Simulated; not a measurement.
# Cs2Cr2Cl6, a composed functional: a self-consistent calculation at fixed positions

Program: an electronic-structure code (development build), plane waves with its own PAW datasets. The cell is strained, with displaced atoms. It was generated, and needn't be a real material.

## Input

Lengths are in Å, energies in eV and positions fractional. Keys for the starting density, mixing and convergence are left out.

```yaml
crystal:
  lattice:
    - [3.370595, 6.035006, -0.034685]
    - [-3.976829, 6.385016, -0.065848]
    - [0.026731, -0.049787, 6.140547]
  atoms:
    - { symbol: Cs, position: [0.374808, 0.312756, 0.742089] }
    - { symbol: Cs, position: [0.665322, 0.65543, 0.257054] }
    - { symbol: Cr, position: [0.952449, 0.030214, 0.992724] }
    - { symbol: Cr, position: [0.015118, 0.970106, 0.531267] }
    - { symbol: Cl, position: [0.160133, 0.694948, 0.275651] }
    - { symbol: Cl, position: [0.313188, 0.835916, 0.782908] }
    - { symbol: Cl, position: [0.145427, 0.168543, 0.275461] }
    - { symbol: Cl, position: [0.800056, 0.342953, 0.785619] }
    - { symbol: Cl, position: [0.705493, 0.151036, 0.286511] }
    - { symbol: Cl, position: [0.849863, 0.834168, 0.743069] }
kpoints:
  mp_grid: { grid: [3, 3, 3], shift: [0.5, 0.5, 0.5] }
magnetization:
  spin_polarized: false
scf:
  occupations: { method: fermi_dirac }
  lower_state_search: "off"
hamiltonian:
  pseudopotentials: { kind: paw }
  xc: { exchange: rpw86, correlation: pbe }
basis:
  ecutwfc: 420
```

## Result

- Free energy: -24833.9631 eV per cell, -2483.3963 eV per atom (its zero depends on the PAW datasets)
- Energy extrapolated to zero smearing: -24833.7323 eV per cell
- Valence electrons: 88
- k-points at the start of the run: 14
- Spin: not polarised

Electrons near each atom are the smooth valence density's integral over a sphere (radii in Å: Cs 1.40, Cr 1.40, Cl 1.28). The spheres may overlap, only waves up to 11 Å⁻¹ are summed, and the values aren't ionic charges.

| Atom | Electrons |
|---|---|
| Cs 1 | 6.68 |
| Cs 2 | 6.66 |
| Cr 3 | 13.10 |
| Cr 4 | 13.25 |
| Cl 5 | 6.22 |
| Cl 6 | 6.24 |
| Cl 7 | 6.19 |
| Cl 8 | 6.23 |
| Cl 9 | 6.28 |
| Cl 10 | 6.28 |

Long-wave Fourier components of the smooth valence density, as its integral over the cell times exp(-iG·r), in electrons:

| h k l | d, Å | Re | Im |
|---|---|---|---|
| 0 1 0 | 6.585 | 25.6 | 0.16 |
| 1 1 0 | 6.188 | 29.3 | 2.48 |
| 0 0 1 | 6.140 | -1.38 | 3.01 |
| 1 0 0 | 6.052 | 24.4 | 4.40 |
| 0 1 -1 | 4.524 | -1.16 | -5.91 |
| 0 1 1 | 4.457 | -0.06 | -1.20 |
| 1 1 -1 | 4.393 | 4.08 | -5.44 |
| 1 1 1 | 4.325 | -2.18 | 0.24 |
| 1 0 -1 | 4.313 | -1.03 | 4.62 |
| 1 0 1 | 4.307 | -0.47 | 4.39 |
| 1 2 0 | 3.752 | 20.3 | 4.01 |
| 1 -1 0 | 3.661 | 18.7 | -0.94 |
| 2 1 0 | 3.455 | 18.7 | 4.44 |
| 0 2 0 | 3.292 | 2.79 | 0.17 |

This state isn't known to be the ground state.
